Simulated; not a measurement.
# Pd3Cm, PBE: a self-consistent calculation at fixed positions

Program: an electronic-structure code (development build), plane waves with its own PAW datasets. The cell is strained, with displaced atoms. It was generated, and needn't be a real material.

## Input

Lengths are in Å, energies in eV and positions fractional. Keys for the starting density, mixing and convergence are left out.

```yaml
crystal:
  lattice:
    - [4.319788, 0.037056, 0.054512]
    - [0.037056, 4.132461, 0.096116]
    - [0.054512, 0.096116, 4.165704]
  atoms:
    - { symbol: Pd, position: [0.020113, 0.460179, 0.493956] }
    - { symbol: Pd, position: [0.59718, 0.949286, 0.538418] }
    - { symbol: Pd, position: [0.44081, 0.602702, 1.4e-05] }
    - { symbol: Cm, position: [0.987464, 0.913151, 0.986044] }
kpoints:
  mp_grid: { grid: [4, 4, 4], shift: [0.5, 0.0, 0.5] }
magnetization:
  spin_polarized: false
scf:
  occupations: { method: fermi_dirac }
  lower_state_search: "off"
hamiltonian:
  pseudopotentials: { kind: paw }
  xc: pbe
basis:
  ecutwfc: 420
```

## Result

- Free energy: -37108.9569 eV per cell, -9277.2392 eV per atom (its zero depends on the PAW datasets)
- Energy extrapolated to zero smearing: -37108.5955 eV per cell
- Valence electrons: 72
- k-points at the start of the run: 32
- Spin: not polarised

Electrons near each atom are the smooth valence density's integral over a sphere (radii in Å: Pd 1.40, Cm 1.40). The spheres may overlap, only waves up to 11 Å⁻¹ are summed, and the values aren't ionic charges.

| Atom | Electrons |
|---|---|
| Pd 1 | 17.31 |
| Pd 2 | 17.45 |
| Pd 3 | 17.62 |
| Cm 4 | 15.93 |

Long-wave Fourier components of the smooth valence density, as its integral over the cell times exp(-iG·r), in electrons:

| h k l | d, Å | Re | Im |
|---|---|---|---|
| 1 0 0 | 4.318 | 1.91 | 2.25 |
| 0 0 1 | 4.161 | -1.30 | 3.97 |
| 0 1 0 | 4.129 | -0.88 | 16.0 |
| 1 0 1 | 3.035 | -5.33 | -10.5 |
| 1 1 0 | 3.009 | -3.69 | 4.47 |
| 0 1 1 | 3.001 | -1.94 | 15.2 |
| 1 -1 0 | 2.960 | -3.11 | 19.0 |
| 1 0 -1 | 2.960 | -1.86 | -6.58 |
| 0 1 -1 | 2.866 | 0.78 | 7.23 |
| 1 1 1 | 2.500 | 33.4 | -1.03 |
| 1 -1 -1 | 2.430 | 27.3 | -5.68 |
| 1 -1 1 | 2.394 | 24.0 | -6.44 |
| 1 1 -1 | 2.381 | 33.8 | 1.49 |
| 2 0 0 | 2.159 | 22.9 | -3.23 |

This state isn't known to be the ground state.
